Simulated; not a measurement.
# Pt4Sr2Cd8, r2SCAN: a self-consistent calculation at fixed positions

Program: an electronic-structure code (development build), plane waves with its own PAW datasets. The cell is a slab in vacuum. It was generated, and needn't be a real material.

## Input

Lengths are in Å, energies in eV and positions fractional. Keys for the starting density, mixing and convergence are left out.

```yaml
crystal:
  lattice:
    - [8.303981, 0.0, 0.0]
    - [0.103534, -8.372921, 0.0]
    - [0.0, 0.0, 19.4759667]
  atoms:
    - { symbol: Pt, position: [0.270398, 0.284037, 0.43801794] }
    - { symbol: Pt, position: [0.802634, 0.17587, 0.55074765] }
    - { symbol: Pt, position: [0.745545, 0.746363, 0.44500959] }
    - { symbol: Pt, position: [0.20391, 0.789259, 0.56269103] }
    - { symbol: Sr, position: [0.994079, 0.986658, 0.47414585] }
    - { symbol: Sr, position: [0.508295, 0.502076, 0.55105735] }
    - { symbol: Cd, position: [0.411615, 0.849651, 0.46235945] }
    - { symbol: Cd, position: [0.317986, 0.064294, 0.56054363] }
    - { symbol: Cd, position: [0.56576, 0.161019, 0.44057998] }
    - { symbol: Cd, position: [0.650351, 0.899072, 0.54812504] }
    - { symbol: Cd, position: [0.089868, 0.322095, 0.56356467] }
    - { symbol: Cd, position: [0.14095, 0.591414, 0.44864917] }
    - { symbol: Cd, position: [0.918183, 0.680547, 0.55621384] }
    - { symbol: Cd, position: [0.829767, 0.44804, 0.43643533] }
kpoints:
  mp_grid: { grid: [2, 2, 1], shift: [0.5, 0.5, 0.0] }
magnetization:
  spin_polarized: false
scf:
  occupations: { method: fermi_dirac, width: 0.127 }
  lower_state_search: "off"
hamiltonian:
  pseudopotentials: { kind: paw }
  xc: r2scan
efield:
  axis: 3
  dipole_correction: true
  amplitude: 0.059
basis:
  ecutwfc: 500
```

## Result

- Free energy: -123399.6488 eV per cell, -8814.2606 eV per atom (its zero depends on the PAW datasets)
- Energy extrapolated to zero smearing: -123399.4516 eV per cell
- Valence electrons: 252
- k-points at the start of the run: 2
- Spin: not polarised

Electrons near each atom are the smooth valence density's integral over a sphere (radii in Å: Pt 1.40, Sr 1.40, Cd 1.40). The spheres may overlap, only waves up to 11 Å⁻¹ are summed, and the values aren't ionic charges.

| Atom | Electrons |
|---|---|
| Pt 1 | 16.85 |
| Pt 2 | 16.97 |
| Pt 3 | 17.06 |
| Pt 4 | 17.09 |
| Sr 5 | 8.18 |
| Sr 6 | 7.92 |
| Cd 7 | 18.86 |
| Cd 8 | 18.85 |
| Cd 9 | 18.71 |
| Cd 10 | 18.97 |
| Cd 11 | 18.72 |
| Cd 12 | 18.73 |
| Cd 13 | 18.89 |
| Cd 14 | 18.72 |

Long-wave Fourier components of the smooth valence density, as its integral over the cell times exp(-iG·r), in electrons:

| h k l | d, Å | Re | Im |
|---|---|---|---|
| 0 0 1 | 19.476 | -234 | 3.02 |
| 0 0 2 | 9.738 | 184 | -5.11 |
| 0 1 0 | 8.373 | 11.6 | 9.90 |
| 1 0 0 | 8.303 | 9.03 | -2.44 |
| 0 1 1 | 7.692 | -15.0 | 1.78 |
| 0 1 -1 | 7.692 | -8.50 | -22.6 |
| 1 0 1 | 7.638 | -2.72 | 10.8 |
| 1 0 -1 | 7.638 | -13.0 | -7.24 |
| 0 0 3 | 6.492 | -115 | 5.69 |
| 0 1 2 | 6.349 | 17.4 | -10.2 |
| 0 1 -2 | 6.349 | 6.82 | 33.6 |
| 1 0 2 | 6.318 | -3.71 | -16.3 |
| 1 0 -2 | 6.318 | 13.1 | 16.1 |
| 1 1 0 | 5.933 | -52.7 | 2.26 |

This state isn't known to be the ground state.
